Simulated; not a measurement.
# NiZn2Sb4, a composed functional: a self-consistent calculation at fixed positions

Program: an electronic-structure code (development build), plane waves with its own PAW datasets. The cell is a known structure type with other elements put in, at an estimated volume. It was generated, and needn't be a real material.

## Input

Lengths are in Å, energies in eV and positions fractional. Keys for the starting density, mixing and convergence are left out.

```yaml
crystal:
  lattice:
    - [0.0, 3.563232, 0.0]
    - [6.707108, -1.781616, 0.0]
    - [2.870999, 0.0, -5.683609]
  atoms:
    - { symbol: Ni, position: [0.0, 0.0, 0.0] }
    - { symbol: Zn, position: [0.7408, 0.4816, 0.3049] }
    - { symbol: Zn, position: [0.2592, 0.5184, 0.6951] }
    - { symbol: Sb, position: [0.6375, 0.275, 0.027] }
    - { symbol: Sb, position: [0.3625, 0.725, 0.973] }
    - { symbol: Sb, position: [0.1108, 0.2216, 0.5512] }
    - { symbol: Sb, position: [0.8892, 0.7784, 0.4488] }
kpoints:
  mp_grid: { grid: [4, 2, 2], shift: [0, 0, 0] }
magnetization:
  spin_polarized: false
scf:
  occupations: { method: gaussian, width: 0.1074 }
hamiltonian:
  pseudopotentials: { kind: paw }
  xc: { exchange: pbe, correlation: pbe, exx: { coeff: 0.417 } }
basis:
  ecutwfc: 420
```

## Result

The hybrid ran on the mesh above. Its free energy and density were then corrected to a 5×3×3 mesh, by adding the change that a PBE run showed between the two meshes.

- Free energy: -38433.5032 eV per cell, -5490.5005 eV per atom (its zero depends on the PAW datasets)
- Valence electrons: 102
- k-points at the start of the run: 12
- Spin: not polarised

Electrons near each atom are the smooth valence density's integral over a sphere (radii in Å: Ni 1.38, Zn 1.40, Sb 1.40). The spheres may overlap, only waves up to 11 Å⁻¹ are summed, and the values aren't ionic charges.

| Atom | Electrons |
|---|---|
| Ni 1 | 17.89 |
| Zn 2 | 11.77 |
| Zn 3 | 11.77 |
| Sb 4 | 13.17 |
| Sb 5 | 13.17 |
| Sb 6 | 13.25 |
| Sb 7 | 13.25 |

Long-wave Fourier components of the smooth valence density, as its integral over the cell times exp(-iG·r), in electrons:

| h k l | d, Å | Re | Im |
|---|---|---|---|
| 0 1 0 | 5.987 | -4.20 | 0.00 |
| 0 0 1 | 5.684 | 10.2 | 0.00 |
| 0 1 1 | 5.559 | 16.9 | 0.00 |
| 0 1 -1 | 3.423 | 13.4 | 0.00 |
| 1 0 0 | 3.415 | 15.8 | 0.00 |
| 1 -1 0 | 3.415 | 15.8 | 0.00 |
| 0 2 1 | 3.341 | 14.5 | 0.00 |
| 0 1 2 | 3.183 | 11.6 | 0.00 |
| 1 0 1 | 3.109 | 11.6 | 0.00 |
| 1 -1 -1 | 3.109 | 11.5 | 0.00 |
| 0 2 0 | 2.993 | -3.15 | 0.00 |
| 0 0 2 | 2.842 | 30.2 | 0.00 |
| 0 2 2 | 2.780 | -30.3 | 0.00 |
| 1 0 -1 | 2.774 | -29.8 | 0.00 |

This state isn't known to be the ground state.
